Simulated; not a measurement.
# HgNi, LDA: a self-consistent calculation at fixed positions

Program: an electronic-structure code (development build), plane waves with its own PAW datasets. The cell is a known structure type with other elements put in, then strained and with its atoms displaced. It was generated, and needn't be a real material.

## Input

Lengths are in Å, energies in eV and positions fractional. Keys for the starting density, mixing and convergence are left out.

```yaml
crystal:
  lattice:
    - [2.929679, -0.023636, 0.004559]
    - [-0.023636, 2.93793, -0.021248]
    - [0.005578, -0.025995, 3.686591]
  atoms:
    - { symbol: Hg, position: [0.02972, 0.060683, 0.981946] }
    - { symbol: Ni, position: [0.556677, 0.484134, 0.524446] }
kpoints:
  mp_grid: { grid: [6, 6, 5], shift: [0.5, 0.0, 0.0] }
magnetization:
  spin_polarized: false
scf:
  occupations: { method: fermi_dirac }
  lower_state_search: "off"
hamiltonian:
  pseudopotentials: { kind: paw }
  xc: lda
basis:
  ecutwfc: 420
```

## Result

- Free energy: -19295.3362 eV per cell, -9647.6681 eV per atom (its zero depends on the PAW datasets)
- Energy extrapolated to zero smearing: -19295.3143 eV per cell
- Valence electrons: 38
- k-points at the start of the run: 90
- Spin: not polarised

Electrons near each atom are the smooth valence density's integral over a sphere (radii in Å: Hg 1.40, Ni 1.38). The spheres may overlap, only waves up to 11 Å⁻¹ are summed, and the values aren't ionic charges.

| Atom | Electrons |
|---|---|
| Hg 1 | 18.76 |
| Ni 2 | 17.50 |

Long-wave Fourier components of the smooth valence density, as its integral over the cell times exp(-iG·r), in electrons:

| h k l | d, Å | Re | Im |
|---|---|---|---|
| 0 0 1 | 3.686 | -0.33 | 3.92 |
| 0 1 0 | 2.937 | -2.04 | -5.93 |
| 1 0 0 | 2.929 | -0.60 | 2.43 |
| 0 1 -1 | 2.313 | 19.7 | -1.57 |
| 1 0 1 | 2.297 | 19.5 | -6.38 |
| 1 0 -1 | 2.290 | 20.3 | -5.11 |
| 0 1 1 | 2.281 | 20.6 | -3.10 |
| 1 -1 0 | 2.091 | 17.9 | -3.20 |
| 1 1 0 | 2.058 | 17.2 | -7.06 |
| 0 0 2 | 1.843 | 15.9 | -1.45 |
| 1 -1 1 | 1.828 | -1.65 | 7.58 |
| 1 -1 -1 | 1.809 | -2.71 | 3.39 |
| 1 1 -1 | 1.803 | -4.53 | -3.09 |
| 1 1 1 | 1.791 | -3.02 | 1.00 |

This state isn't known to be the ground state.
